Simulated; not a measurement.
# KGe3, PBE: a self-consistent calculation at fixed positions

Program: an electronic-structure code (development build), plane waves with its own PAW datasets. The cell is a known structure type with other elements put in, then strained and with its atoms displaced. It was generated, and needn't be a real material.

## Input

Lengths are in Å, energies in eV and positions fractional. Keys for the starting density, mixing and convergence are left out.

```yaml
crystal:
  lattice:
    - [4.571601, -0.059344, 0.027113]
    - [-0.059344, 4.450234, 0.039985]
    - [0.027113, 0.039985, 4.514181]
  atoms:
    - { symbol: K, position: [0.997265, 0.973537, 0.988123] }
    - { symbol: Ge, position: [0.993538, 0.529118, 0.493935] }
    - { symbol: Ge, position: [0.481926, 0.004033, 0.48188] }
    - { symbol: Ge, position: [0.504433, 0.457001, 0.040362] }
kpoints:
  mp_grid: { grid: [4, 4, 4], shift: [0.0, 0.5, 0.0] }
magnetization:
  spin_polarized: false
scf:
  occupations: { method: fermi_dirac }
  lower_state_search: "off"
hamiltonian:
  pseudopotentials: { kind: paw }
  xc: pbe
basis:
  ecutwfc: 420
```

## Result

- Free energy: -14421.4016 eV per cell, -3605.3504 eV per atom (its zero depends on the PAW datasets)
- Energy extrapolated to zero smearing: -14421.3646 eV per cell
- Valence electrons: 51
- k-points at the start of the run: 32
- Spin: not polarised

Electrons near each atom are the smooth valence density's integral over a sphere (radii in Å: K 1.40, Ge 1.40). The spheres may overlap, only waves up to 11 Å⁻¹ are summed, and the values aren't ionic charges.

| Atom | Electrons |
|---|---|
| K 1 | 8.05 |
| Ge 2 | 12.58 |
| Ge 3 | 12.59 |
| Ge 4 | 12.58 |

Long-wave Fourier components of the smooth valence density, as its integral over the cell times exp(-iG·r), in electrons:

| h k l | d, Å | Re | Im |
|---|---|---|---|
| 1 0 0 | 4.570 | -4.83 | -0.41 |
| 0 0 1 | 4.513 | -5.18 | -4.16 |
| 0 1 0 | 4.449 | -4.35 | -0.17 |
| 1 0 1 | 3.231 | -4.51 | 4.76 |
| 1 -1 0 | 3.231 | -4.80 | -7.35 |
| 0 1 1 | 3.197 | -4.87 | -1.22 |
| 1 0 -1 | 3.192 | -4.41 | -2.56 |
| 1 1 0 | 3.146 | -4.86 | 3.86 |
| 0 1 -1 | 3.140 | -3.46 | -5.25 |
| 1 -1 -1 | 2.633 | 30.7 | 0.49 |
| 1 -1 1 | 2.622 | 29.0 | -0.46 |
| 1 1 1 | 2.607 | 30.4 | 1.86 |
| 1 1 -1 | 2.556 | 29.1 | 2.80 |
| 2 0 0 | 2.285 | 27.6 | 2.14 |

This state isn't known to be the ground state.
